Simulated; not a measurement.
# O6Tl6F2C2, PBE: a self-consistent calculation at fixed positions

Program: an electronic-structure code (development build), plane waves with its own PAW datasets. The cell is disordered. It was generated, and needn't be a real material.

## Input

Lengths are in Å, energies in eV and positions fractional. Keys for the starting density, mixing and convergence are left out.

```yaml
crystal:
  lattice:
    - [7.27048, -0.687958, -0.348715]
    - [1.039713, 7.345318, -0.126548]
    - [0.639108, 0.20928, 5.777412]
  atoms:
    - { symbol: O, position: [0.594597, 0.045722, 0.399336] }
    - { symbol: O, position: [0.391794, 0.879525, 0.578614] }
    - { symbol: O, position: [0.922599, 0.857652, 0.177301] }
    - { symbol: O, position: [0.255396, 0.830415, 0.103969] }
    - { symbol: O, position: [0.126541, 0.783948, 0.500184] }
    - { symbol: O, position: [0.291615, 0.062763, 0.309846] }
    - { symbol: Tl, position: [0.818453, 0.30082, 0.181112] }
    - { symbol: Tl, position: [0.902309, 0.493696, 0.663121] }
    - { symbol: Tl, position: [0.32912, 0.549886, 0.810477] }
    - { symbol: Tl, position: [0.066433, 0.054736, 0.809647] }
    - { symbol: F, position: [0.204835, 0.302685, 0.515455] }
    - { symbol: F, position: [0.847101, 0.944642, 0.505248] }
    - { symbol: C, position: [0.495864, 0.330711, 0.463701] }
    - { symbol: C, position: [0.664618, 0.795314, 0.74053] }
    - { symbol: Tl, position: [0.590864, 0.69857, 0.233884] }
    - { symbol: Tl, position: [0.501233, 0.126195, 0.883055] }
kpoints:
  mp_grid: { grid: [3, 3, 3], shift: [0.0, 0.0, 0.5] }
magnetization:
  spin_polarized: false
scf:
  occupations: { method: gaussian, width: 0.0375 }
  lower_state_search: "off"
hamiltonian:
  pseudopotentials: { kind: paw }
  xc: pbe
basis:
  ecutwfc: 420
```

## Result

- Free energy: -74152.0030 eV per cell, -4634.5002 eV per atom (its zero depends on the PAW datasets)
- Energy extrapolated to zero smearing: -74151.9976 eV per cell
- Valence electrons: 136
- k-points at the start of the run: 14
- Spin: not polarised

Electrons near each atom are the smooth valence density's integral over a sphere (radii in Å: O 0.95, Tl 1.40, F 0.96, C 1.06). The spheres may overlap, only waves up to 11 Å⁻¹ are summed, and the values aren't ionic charges.

| Atom | Electrons |
|---|---|
| O 1 | 5.23 |
| O 2 | 5.23 |
| O 3 | 5.21 |
| O 4 | 5.22 |
| O 5 | 5.20 |
| O 6 | 5.15 |
| Tl 7 | 11.15 |
| Tl 8 | 11.14 |
| Tl 9 | 11.12 |
| Tl 10 | 11.10 |
| F 11 | 6.56 |
| F 12 | 6.49 |
| C 13 | 2.96 |
| C 14 | 2.97 |
| Tl 15 | 11.09 |
| Tl 16 | 11.12 |

Long-wave Fourier components of the smooth valence density, as its integral over the cell times exp(-iG·r), in electrons:

| h k l | d, Å | Re | Im |
|---|---|---|---|
| 0 1 0 | 7.408 | 15.3 | 2.61 |
| 1 0 0 | 7.291 | -3.34 | -2.59 |
| 0 0 1 | 5.804 | -10.9 | 4.95 |
| 1 1 0 | 5.318 | 1.01 | -7.14 |
| 1 -1 0 | 5.083 | -4.02 | -1.51 |
| 1 0 1 | 4.672 | 9.82 | 6.57 |
| 0 1 1 | 4.640 | 4.18 | -9.51 |
| 0 1 -1 | 4.500 | -5.99 | 4.52 |
| 1 0 -1 | 4.420 | -19.9 | -4.81 |
| 1 1 1 | 4.052 | 4.90 | -8.85 |
| 1 -1 1 | 3.859 | -5.06 | -0.39 |
| 1 1 -1 | 3.801 | 21.4 | 0.19 |
| 1 -1 -1 | 3.790 | 1.00 | -2.14 |
| 0 2 0 | 3.704 | 3.84 | 2.88 |

This state isn't known to be the ground state.
